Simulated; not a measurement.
# H4Ca8N4, a composed functional: a self-consistent calculation at fixed positions

Program: an electronic-structure code (development build), plane waves with its own PAW datasets. The cell is a slab in vacuum. It was generated, and needn't be a real material.

## Input

Lengths are in Å, energies in eV and positions fractional. Keys for the starting density, mixing and convergence are left out.

```yaml
crystal:
  lattice:
    - [7.354086, 0.0, 0.0]
    - [3.629833, 6.378602, 0.0]
    - [0.0, 0.0, 22.04158764]
  atoms:
    - { symbol: H, position: [0.014969, 0.062586, 0.41037939] }
    - { symbol: H, position: [0.050532, 0.514989, 0.38563465] }
    - { symbol: H, position: [0.539263, 0.042466, 0.39168163] }
    - { symbol: H, position: [0.196814, 0.190102, 0.53956361] }
    - { symbol: Ca, position: [0.369465, 0.362832, 0.46795921] }
    - { symbol: Ca, position: [0.006534, 0.586815, 0.60823774] }
    - { symbol: Ca, position: [0.857667, 0.37403, 0.48182442] }
    - { symbol: Ca, position: [0.821541, 0.866423, 0.47358227] }
    - { symbol: Ca, position: [0.40878, 0.858102, 0.47510787] }
    - { symbol: Ca, position: [0.03526, 0.062582, 0.60102294] }
    - { symbol: Ca, position: [0.563151, 0.557917, 0.60033951] }
    - { symbol: Ca, position: [0.53422, 0.061646, 0.61436535] }
    - { symbol: "N", position: [0.686855, 0.69956, 0.53345868] }
    - { symbol: "N", position: [0.732954, 0.19948, 0.53674862] }
    - { symbol: "N", position: [0.209634, 0.711389, 0.54220538] }
    - { symbol: "N", position: [0.515378, 0.543586, 0.40280303] }
kpoints:
  mp_grid: { grid: [3, 3, 1], shift: [0.5, 0.0, 0.0] }
magnetization:
  spin_polarized: false
scf:
  occupations: { method: cold, width: 0.0151 }
  lower_state_search: "off"
hamiltonian:
  pseudopotentials: { kind: paw }
  xc:
    exchange: { pbe: { weight: 1.0, kappa: 0.755, mu: 0.2794 } }
    correlation: pbe
efield:
  axis: 3
  dipole_correction: true
basis:
  ecutwfc: 420
```

## Result

- Free energy: -16261.5260 eV per cell, -1016.3454 eV per atom (its zero depends on the PAW datasets)
- Energy extrapolated to zero smearing: -16261.5253 eV per cell
- Valence electrons: 104
- k-points at the start of the run: 5
- Spin: not polarised

Electrons near each atom are the smooth valence density's integral over a sphere (radii in Å: H 0.66, Ca 1.40, N 1.02). The spheres may overlap, only waves up to 11 Å⁻¹ are summed, and the values aren't ionic charges.

| Atom | Electrons |
|---|---|
| H 1 | 0.55 |
| H 2 | 0.52 |
| H 3 | 0.56 |
| H 4 | 0.64 |
| Ca 5 | 8.37 |
| Ca 6 | 8.42 |
| Ca 7 | 8.57 |
| Ca 8 | 8.45 |
| Ca 9 | 8.56 |
| Ca 10 | 8.50 |
| Ca 11 | 8.58 |
| Ca 12 | 8.35 |
| N 13 | 4.79 |
| N 14 | 4.64 |
| N 15 | 4.54 |
| N 16 | 4.30 |

Long-wave Fourier components of the smooth valence density, as the integral over the cell of the density times exp(-iG·r), in electrons:

| h k l | d, Å | Re | Im |
|---|---|---|---|
| 0 0 1 | 22.042 | -91.7 | 16.9 |
| 0 0 2 | 11.021 | 60.9 | -24.2 |
| 0 0 3 | 7.347 | -26.0 | 18.6 |
| 1 0 0 | 6.392 | -7.81 | 10.3 |
| 0 1 0 | 6.379 | -4.39 | 5.95 |
| 1 1 0 | 6.351 | 2.85 | -2.70 |
| 1 0 1 | 6.139 | 4.78 | -6.27 |
| 1 0 -1 | 6.139 | 9.03 | -12.8 |
| 0 1 1 | 6.127 | 3.04 | -3.02 |
| 0 1 -1 | 6.127 | 4.88 | -8.07 |
| 1 1 1 | 6.103 | -3.01 | 1.52 |
| 1 1 -1 | 6.103 | -3.10 | 4.04 |
| 1 0 2 | 5.529 | -1.24 | 1.96 |
| 1 0 -2 | 5.529 | -8.03 | 13.3 |

This state isn't known to be the ground state.
